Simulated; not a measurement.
# PbO3ZrCeSb, r2SCAN: a self-consistent calculation at fixed positions

Program: an electronic-structure code (development build), plane waves with its own PAW datasets. The cell is a stack of two films. It was generated, and needn't be a real material.

## Input

Lengths are in Å, energies in eV and positions fractional. Keys for the starting density, mixing and convergence are left out.

```yaml
crystal:
  lattice:
    - [4.266823, 0.027095, 0.022407]
    - [0.0272, 4.294442, 0.056899]
    - [0.041344, 0.104582, 7.796349]
  atoms:
    - { symbol: Pb, position: [0.100822, 0.927653, 0.344973] }
    - { symbol: O, position: [0.589524, 0.411133, 0.358411] }
    - { symbol: O, position: [0.58314, 0.889779, 0.110047] }
    - { symbol: O, position: [0.092656, 0.415311, 0.118108] }
    - { symbol: Zr, position: [0.588146, 0.403495, 0.118691] }
    - { symbol: Ce, position: [0.98349, 0.853891, 0.737378], spin: 1.0 }
    - { symbol: Sb, position: [0.486493, 0.352781, 0.732653] }
kpoints:
  mp_grid: { grid: [4, 4, 3], shift: [0.5, 0.0, 0.5] }
magnetization:
  spin_polarized: true
scf:
  occupations: { method: fermi_dirac }
hamiltonian:
  pseudopotentials: { kind: paw }
  xc: r2scan
basis:
  ecutwfc: 500
```

## Result

- Free energy: -30914.9475 eV per cell, -4416.4211 eV per atom (its zero depends on the PAW datasets)
- Energy extrapolated to zero smearing: -30914.9249 eV per cell
- Valence electrons: 71
- k-points at the start of the run: 24
- Spin: collinear
- Total spin moment of the cell: about 1.0 μB

Electrons near each atom are the smooth valence density's integral over a sphere (radii in Å: Pb 1.40, O 0.95, Zr 1.40, Ce 1.40, Sb 1.40). The spheres may overlap, only waves up to 11 Å⁻¹ are summed, and the values aren't ionic charges. The spin moments are the program's own, from other spheres that don't overlap.

| Atom | Electrons | Spin moment, μB |
|---|---|---|
| Pb 1 | 11.73 | 0.01 |
| O 2 | 5.69 | 0.00 |
| O 3 | 5.67 | 0.00 |
| O 4 | 5.68 | 0.00 |
| Zr 5 | 10.50 | 0.00 |
| Ce 6 | 9.37 | 0.94 |
| Sb 7 | 13.38 | -0.03 |

Long-wave Fourier components of the smooth valence density, as its integral over the cell times exp(-iG·r), in electrons:

| h k l | d, Å | Re | Im |
|---|---|---|---|
| 0 0 1 | 7.794 | 3.51 | -5.77 |
| 0 1 0 | 4.293 | -5.39 | -5.88 |
| 1 0 0 | 4.266 | -7.93 | 0.75 |
| 0 0 2 | 3.897 | -19.6 | -7.48 |
| 0 1 1 | 3.803 | -3.97 | -3.78 |
| 1 0 1 | 3.759 | -5.22 | 1.23 |
| 1 0 -1 | 3.726 | -5.82 | 6.78 |
| 0 1 -1 | 3.719 | -8.12 | -1.11 |
| 1 1 0 | 3.045 | 16.0 | 9.94 |
| 1 -1 0 | 3.007 | 13.2 | -17.6 |
| 0 1 2 | 2.924 | -3.32 | 10.9 |
| 1 0 2 | 2.892 | 6.26 | 9.33 |
| 1 0 -2 | 2.863 | -2.02 | -5.91 |
| 1 1 1 | 2.862 | -21.8 | -1.07 |

This state isn't known to be the ground state. An open f shell has many self-consistent states, and a run often ends in a higher one.
